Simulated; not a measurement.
# Mo2Rh6, a composed functional: a self-consistent calculation at fixed positions

Program: an electronic-structure code (development build), plane waves with its own PAW datasets. The cell is a crystal's, with a point defect. It was generated, and needn't be a real material.

## Input

Lengths are in Å, energies in eV and positions fractional. Keys for the starting density, mixing and convergence are left out.

```yaml
crystal:
  lattice:
    - [2.780816, 4.814088, 0.000749]
    - [-2.78127, 4.814351, -0.000461]
    - [0.000965, 0.000133, 4.434691]
  atoms:
    - { symbol: Mo, position: [0.331261, 0.337349, 0.249084] }
    - { symbol: Rh, position: [0.656564, 0.654291, 0.736549] }
    - { symbol: Rh, position: [0.836261, 0.815304, 0.250833] }
    - { symbol: Mo, position: [0.168128, 0.667857, 0.757804] }
    - { symbol: Rh, position: [0.327714, 0.83663, 0.252891] }
    - { symbol: Rh, position: [0.164318, 0.162704, 0.749008] }
    - { symbol: Rh, position: [0.836913, 0.333953, 0.241659] }
    - { symbol: Rh, position: [0.682318, 0.152966, 0.746402] }
kpoints:
  mp_grid: { grid: [4, 4, 4], shift: [0.0, 0.0, 0.0] }
magnetization:
  spin_polarized: false
scf:
  occupations: { method: fermi_dirac }
  lower_state_search: "off"
hamiltonian:
  pseudopotentials: { kind: paw }
  xc: { exchange: r2scan, correlation: pbe }
basis:
  ecutwfc: 500
```

## Result

- Free energy: -48423.2659 eV per cell, -6052.9082 eV per atom (its zero depends on the PAW datasets)
- Energy extrapolated to zero smearing: -48423.1196 eV per cell
- Valence electrons: 130
- k-points at the start of the run: 36
- Spin: not polarised

Electrons near each atom are the smooth valence density's integral over a sphere (radii in Å: Mo 1.40, Rh 1.40). The spheres may overlap, only waves up to 11 Å⁻¹ are summed, and the values aren't ionic charges.

| Atom | Electrons |
|---|---|
| Mo 1 | 12.65 |
| Rh 2 | 16.34 |
| Rh 3 | 16.39 |
| Mo 4 | 12.70 |
| Rh 5 | 16.41 |
| Rh 6 | 16.40 |
| Rh 7 | 16.35 |
| Rh 8 | 16.37 |

Long-wave Fourier components of the smooth valence density, as its integral over the cell times exp(-iG·r), in electrons:

| h k l | d, Å | Re | Im |
|---|---|---|---|
| 0 1 0 | 4.816 | 2.18 | 1.03 |
| 1 0 0 | 4.816 | 1.62 | 5.09 |
| 1 1 0 | 4.814 | 1.43 | -7.52 |
| 0 0 1 | 4.435 | -0.57 | -0.04 |
| 0 1 -1 | 3.263 | -6.14 | -2.54 |
| 1 0 1 | 3.263 | 0.50 | -4.25 |
| 0 1 1 | 3.262 | 5.53 | 0.62 |
| 1 1 1 | 3.262 | 1.11 | 0.66 |
| 1 0 -1 | 3.262 | 1.81 | 2.78 |
| 1 1 -1 | 3.262 | 0.20 | 0.81 |
| 1 -1 0 | 2.781 | 0.09 | 0.22 |
| 1 2 0 | 2.780 | -0.03 | 0.35 |
| 2 1 0 | 2.780 | -5.97 | 0.68 |
| 0 2 0 | 2.408 | -29.6 | -2.16 |

This state isn't known to be the ground state.
